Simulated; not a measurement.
# RhCe2Cd8, PBE: a self-consistent calculation at fixed positions

Program: an electronic-structure code (development build), plane waves with its own PAW datasets. The cell is a known structure type with other elements put in, at an estimated volume. It was generated, and needn't be a real material.

## Input

Lengths are in Å, energies in eV and positions fractional. Keys for the starting density, mixing and convergence are left out.

```yaml
crystal:
  lattice:
    - [4.605154, 0.0, 0.0]
    - [0.0, 4.605154, 0.0]
    - [0.0, 0.0, 12.084706]
  atoms:
    - { symbol: Rh, position: [0.0, 0.0, 0.0] }
    - { symbol: Ce, position: [0.0, 0.0, 0.30704] }
    - { symbol: Ce, position: [0.0, 0.0, 0.69296] }
    - { symbol: Cd, position: [0.5, 0.0, 0.5] }
    - { symbol: Cd, position: [0.0, 0.5, 0.5] }
    - { symbol: Cd, position: [0.5, 0.0, 0.11944] }
    - { symbol: Cd, position: [0.0, 0.5, 0.11944] }
    - { symbol: Cd, position: [0.5, 0.0, 0.88056] }
    - { symbol: Cd, position: [0.0, 0.5, 0.88056] }
    - { symbol: Cd, position: [0.5, 0.5, 0.30563] }
    - { symbol: Cd, position: [0.5, 0.5, 0.69437] }
kpoints:
  mp_grid: { grid: [4, 4, 2], shift: [0.5, 0.5, 0.5] }
magnetization:
  spin_polarized: false
scf:
  occupations: { method: fermi_dirac }
  lower_state_search: "off"
hamiltonian:
  pseudopotentials: { kind: paw }
  xc: pbe
basis:
  ecutwfc: 420
```

## Result

- Free energy: -85591.2874 eV per cell, -7781.0261 eV per atom (its zero depends on the PAW datasets)
- Energy extrapolated to zero smearing: -85590.9382 eV per cell
- Valence electrons: 201
- k-points at the start of the run: 3
- Spin: not polarised

Electrons near each atom are the smooth valence density's integral over a sphere (radii in Å: Rh 1.40, Ce 1.40, Cd 1.40). The spheres may overlap, only waves up to 11 Å⁻¹ are summed, and the values aren't ionic charges.

| Atom | Electrons |
|---|---|
| Rh 1 | 16.31 |
| Ce 2 | 9.33 |
| Ce 3 | 9.33 |
| Cd 4 | 18.77 |
| Cd 5 | 18.77 |
| Cd 6 | 18.84 |
| Cd 7 | 18.84 |
| Cd 8 | 18.84 |
| Cd 9 | 18.84 |
| Cd 10 | 18.78 |
| Cd 11 | 18.78 |

Long-wave Fourier components of the smooth valence density, as its integral over the cell times exp(-iG·r), in electrons:

| h k l | d, Å | Re | Im |
|---|---|---|---|
| 0 0 1 | 12.085 | 13.3 | 0.00 |
| 0 0 2 | 6.042 | 14.6 | 0.00 |
| 0 1 0 | 4.605 | -3.99 | 0.00 |
| 1 0 0 | 4.605 | -3.99 | 0.00 |
| 0 1 1 | 4.303 | 19.6 | 0.00 |
| 0 1 -1 | 4.303 | 19.6 | 0.00 |
| 1 0 1 | 4.303 | 19.6 | 0.00 |
| 1 0 -1 | 4.303 | 19.6 | 0.00 |
| 0 0 3 | 4.028 | -19.0 | 0.00 |
| 0 1 2 | 3.663 | 26.4 | 0.00 |
| 0 1 -2 | 3.663 | 26.4 | 0.00 |
| 1 0 2 | 3.663 | 26.4 | 0.00 |
| 1 0 -2 | 3.663 | 26.4 | 0.00 |
| 1 1 0 | 3.256 | -35.0 | 0.00 |

This state isn't known to be the ground state.
